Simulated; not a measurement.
# NPH3, r2SCAN: a self-consistent calculation at fixed positions

Program: an electronic-structure code (development build), plane waves with its own PAW datasets. The system is an isolated atom, molecule or cluster in a periodic box.

## Input

Lengths are in Å, energies in eV and positions fractional. Keys for the starting density, mixing and convergence are left out.

```yaml
crystal:
  lattice:
    - [11.503741, 0.0, 0.0]
    - [0.0, 11.785331, 0.0]
    - [0.0, 0.0, 11.799746]
  atoms:
    - { symbol: "N", position: [0.423940372, 0.490223748, 0.519882367] }
    - { symbol: P, position: [0.561113603, 0.548614086, 0.53717621], spin: 1.0 }
    - { symbol: H, position: [0.420984448, 0.421362164, 0.573651337] }
    - { symbol: H, position: [0.422595687, 0.454013275, 0.439037955] }
    - { symbol: H, position: [0.579015552, 0.578637836, 0.426348663] }
kpoints:
  mp_grid: { grid: [1, 1, 1], shift: [0.0, 0.0, 0.0] }
magnetization:
  spin_polarized: true
scf:
  occupations: { method: fermi_dirac }
hamiltonian:
  pseudopotentials: { kind: paw }
  xc: r2scan
basis:
  ecutwfc: 500
```

## Result

- Free energy: -1191.1110 eV per cell, -238.2222 eV per atom (its zero depends on the PAW datasets)
- Energy extrapolated to zero smearing: -1191.1110 eV per cell
- Valence electrons: 13
- k-points at the start of the run: 1
- Spin: collinear
- Total spin moment of the cell: about 1.0 μB

Electrons near each atom are the smooth valence density's integral over a sphere (radii in Å: N 1.02, P 1.39, H 0.66). The spheres may overlap, only waves up to 11 Å⁻¹ are summed, and the values aren't ionic charges. The spin moments are the program's own, from other spheres that don't overlap.

| Atom | Electrons | Spin moment, μB |
|---|---|---|
| N 1 | 5.34 | 0.05 |
| P 2 | 5.00 | 0.07 |
| H 3 | 0.94 | 0.01 |
| H 4 | 0.91 | 0.00 |
| H 5 | 0.80 | -0.01 |

Long-wave Fourier components of the smooth valence density, as its integral over the cell times exp(-iG·r), in electrons:

| h k l | d, Å | Re | Im |
|---|---|---|---|
| 0 0 1 | 11.800 | -12.0 | 1.42 |
| 0 1 0 | 11.785 | -12.0 | 0.98 |
| 1 0 0 | 11.504 | -11.1 | -0.89 |
| 0 1 1 | 8.339 | 11.1 | -2.15 |
| 0 1 -1 | 8.339 | 11.1 | 0.45 |
| 1 0 1 | 8.237 | 10.4 | -0.24 |
| 1 0 -1 | 8.237 | 10.2 | 2.17 |
| 1 1 0 | 8.232 | 9.15 | 0.15 |
| 1 -1 0 | 8.232 | 11.3 | 1.85 |
| 1 1 1 | 6.752 | -8.59 | 0.70 |
| 1 1 -1 | 6.752 | -8.44 | -1.35 |
| 1 -1 1 | 6.752 | -10.6 | -0.62 |
| 1 -1 -1 | 6.752 | -10.3 | -2.98 |
| 0 0 2 | 5.900 | 9.52 | -2.33 |

This state isn't known to be the ground state.
